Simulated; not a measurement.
# SnLiMgPd, PBE: a self-consistent calculation at fixed positions

Program: an electronic-structure code (development build), plane waves with its own PAW datasets. The cell is strained, with displaced atoms. It was generated, and needn't be a real material.

## Input

Lengths are in Å, energies in eV and positions fractional. Keys for the starting density, mixing and convergence are left out.

```yaml
crystal:
  lattice:
    - [-0.013425, 3.190996, 3.168787]
    - [3.276045, -0.018745, 3.174107]
    - [3.174506, 3.094777, 0.082794]
  atoms:
    - { symbol: Sn, position: [0.990856, 0.004434, 0.988051] }
    - { symbol: Li, position: [0.791849, 0.686048, 0.694436] }
    - { symbol: Mg, position: [0.536466, 0.522566, 0.477946] }
    - { symbol: Pd, position: [0.283094, 0.279978, 0.210001] }
kpoints:
  mp_grid: { grid: [5, 5, 5], shift: [0.0, 0.5, 0.5] }
magnetization:
  spin_polarized: false
scf:
  occupations: { method: fermi_dirac }
  lower_state_search: "off"
hamiltonian:
  pseudopotentials: { kind: paw }
  xc: pbe
basis:
  ecutwfc: 420
```

## Result

- Free energy: -15127.2896 eV per cell, -3781.8224 eV per atom (its zero depends on the PAW datasets)
- Energy extrapolated to zero smearing: -15127.2699 eV per cell
- Valence electrons: 45
- k-points at the start of the run: 63
- Spin: not polarised

Electrons near each atom are the smooth valence density's integral over a sphere (radii in Å: Sn 1.40, Li 1.40, Mg 1.40, Pd 1.40). The spheres may overlap, only waves up to 11 Å⁻¹ are summed, and the values aren't ionic charges.

| Atom | Electrons |
|---|---|
| Sn 1 | 12.46 |
| Li 2 | 3.10 |
| Mg 3 | 9.14 |
| Pd 4 | 17.48 |

Long-wave Fourier components of the smooth valence density, as the integral over the cell of the density times exp(-iG·r), in electrons:

| h k l | d, Å | Re | Im |
|---|---|---|---|
| 0 1 0 | 3.706 | -1.46 | -10.5 |
| 1 0 0 | 3.700 | -0.21 | -8.82 |
| 1 1 1 | 3.681 | 4.93 | 14.2 |
| 0 0 1 | 3.553 | 4.30 | -11.1 |
| 0 1 1 | 3.229 | 2.28 | -1.76 |
| 1 0 1 | 3.150 | 1.63 | -0.24 |
| 1 1 0 | 3.128 | 2.18 | 2.01 |
| 1 -1 0 | 2.297 | 22.4 | -1.18 |
| 1 2 1 | 2.280 | 21.2 | -3.45 |
| 2 1 1 | 2.248 | 21.1 | -4.39 |
| 1 0 -1 | 2.216 | 20.4 | -6.94 |
| 1 1 2 | 2.215 | 21.4 | 2.54 |
| 0 1 -1 | 2.192 | 20.7 | -5.75 |
| 0 2 1 | 1.968 | 1.69 | 7.42 |

This state isn't known to be the ground state.
